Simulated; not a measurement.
# HoInAg2, a composed functional: a self-consistent calculation at fixed positions

Program: an electronic-structure code (development build), plane waves with its own PAW datasets. The cell matches entry 1509820 of the Crystallography Open Database, at 0.986 times its volume per atom.

## Input

Lengths are in Å, energies in eV and positions fractional. Keys for the starting density, mixing and convergence are left out.

```yaml
crystal:
  lattice:
    - [0.0, 3.430689, 3.430689]
    - [3.430689, 0.0, 3.430689]
    - [3.430689, 3.430689, 0.0]
  atoms:
    - { symbol: Ho, position: [0.0, 0.0, 0.0] }
    - { symbol: In, position: [0.5, 0.5, 0.5] }
    - { symbol: Ag, position: [0.25, 0.25, 0.25] }
    - { symbol: Ag, position: [0.75, 0.75, 0.75] }
kpoints:
  mp_grid: { grid: [3, 3, 3], shift: [0, 0, 0] }
magnetization:
  spin_polarized: false
scf:
  occupations: { method: fermi_dirac }
hamiltonian:
  pseudopotentials: { kind: paw }
  xc:
    exchange: pbe
    correlation: pbe
    exx: { coeff: 0.408, omega: 0.15 }
basis:
  ecutwfc: 420
```

## Result

The hybrid ran on the mesh above. Its free energy and density were then corrected to a 5×5×5 mesh, by adding the change that a PBE run showed between the two meshes.

- Free energy: -32112.6582 eV per cell, -8028.1646 eV per atom (its zero depends on the PAW datasets)
- Valence electrons: 72
- Spin: not polarised

Electrons near each atom are the smooth valence density's integral over a sphere (radii in Å: Ho 1.40, In 1.40, Ag 1.40). The spheres may overlap, only waves up to 11 Å⁻¹ are summed, and the values aren't ionic charges.

| Atom | Electrons |
|---|---|
| Ho 1 | 18.74 |
| In 2 | 11.53 |
| Ag 3 | 18.22 |
| Ag 4 | 18.22 |

Long-wave Fourier components of the smooth valence density, as its integral over the cell times exp(-iG·r), in electrons:

| h k l | d, Å | Re | Im |
|---|---|---|---|
| 0 0 1 | 3.961 | 6.38 | 0.00 |
| 0 1 0 | 3.961 | 6.37 | 0.00 |
| 1 0 0 | 3.961 | 6.37 | 0.00 |
| 1 1 1 | 3.961 | 6.38 | 0.00 |
| 0 1 1 | 3.431 | -4.69 | 0.00 |
| 1 0 1 | 3.431 | -4.69 | 0.00 |
| 1 1 0 | 3.431 | -4.69 | 0.00 |
| 0 1 -1 | 2.426 | 38.4 | 0.00 |
| 1 0 -1 | 2.426 | 38.4 | 0.00 |
| 1 1 2 | 2.426 | 38.4 | 0.00 |
| 1 2 1 | 2.426 | 38.4 | 0.00 |
| 1 -1 0 | 2.426 | 38.3 | 0.00 |
| 2 1 1 | 2.426 | 38.4 | 0.00 |
| 0 1 2 | 2.069 | 4.70 | 0.00 |

This state isn't known to be the ground state.
